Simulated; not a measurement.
# Ru2Be4, PBE: a self-consistent calculation at fixed positions

Program: an electronic-structure code (development build), plane waves with its own PAW datasets. The cell is a known structure type with other elements put in, then strained and with its atoms displaced. It was generated, and needn't be a real material.

## Input

Lengths are in Å, energies in eV and positions fractional. Keys for the starting density, mixing and convergence are left out.

```yaml
crystal:
  lattice:
    - [3.174341, 0.018302, -0.002847]
    - [1.551185, -6.236654, 0.011182]
    - [0.00282, 0.006351, -3.154167]
  atoms:
    - { symbol: Ru, position: [0.074835, 0.812253, 0.811837] }
    - { symbol: Ru, position: [0.889158, 0.209641, 0.210834] }
    - { symbol: Be, position: [0.71387, 0.527491, 0.699938] }
    - { symbol: Be, position: [0.280154, 0.493152, 0.27485] }
    - { symbol: Be, position: [0.407081, 0.130486, 0.703941] }
    - { symbol: Be, position: [0.550096, 0.89571, 0.367607] }
kpoints:
  mp_grid: { grid: [6, 3, 6], shift: [0.5, 0.5, 0.5] }
magnetization:
  spin_polarized: false
scf:
  occupations: { method: fermi_dirac }
  lower_state_search: "off"
hamiltonian:
  pseudopotentials: { kind: paw }
  xc: pbe
basis:
  ecutwfc: 420
```

## Result

- Free energy: -12128.8003 eV per cell, -2021.4667 eV per atom (its zero depends on the PAW datasets)
- Energy extrapolated to zero smearing: -12128.7720 eV per cell
- Valence electrons: 40
- k-points at the start of the run: 54
- Spin: not polarised

Electrons near each atom are the smooth valence density's integral over a sphere (radii in Å: Ru 1.40, Be 1.31). The spheres may overlap, only waves up to 11 Å⁻¹ are summed, and the values aren't ionic charges.

| Atom | Electrons |
|---|---|
| Ru 1 | 15.35 |
| Ru 2 | 15.36 |
| Be 3 | 2.18 |
| Be 4 | 2.21 |
| Be 5 | 2.69 |
| Be 6 | 2.74 |

Long-wave Fourier components of the smooth valence density, as its integral over the cell times exp(-iG·r), in electrons:

| h k l | d, Å | Re | Im |
|---|---|---|---|
| 0 1 0 | 6.245 | 8.14 | -0.60 |
| 0 0 1 | 3.154 | 5.22 | -0.30 |
| 0 2 0 | 3.123 | -14.5 | 2.02 |
| 1 0 0 | 3.085 | 14.9 | 1.70 |
| 1 1 0 | 3.068 | 14.3 | 0.61 |
| 0 1 -1 | 2.820 | 17.6 | -0.18 |
| 0 1 1 | 2.811 | -14.2 | 1.98 |
| 1 -1 0 | 2.538 | -4.17 | -0.81 |
| 1 2 0 | 2.510 | -5.79 | 0.14 |
| 0 2 -1 | 2.224 | 3.85 | -0.31 |
| 0 2 1 | 2.215 | -10.5 | 2.14 |
| 1 0 1 | 2.208 | 10.6 | 0.38 |
| 1 0 -1 | 2.203 | -3.15 | -0.67 |
| 1 1 1 | 2.200 | -4.19 | 0.11 |

This state isn't known to be the ground state.
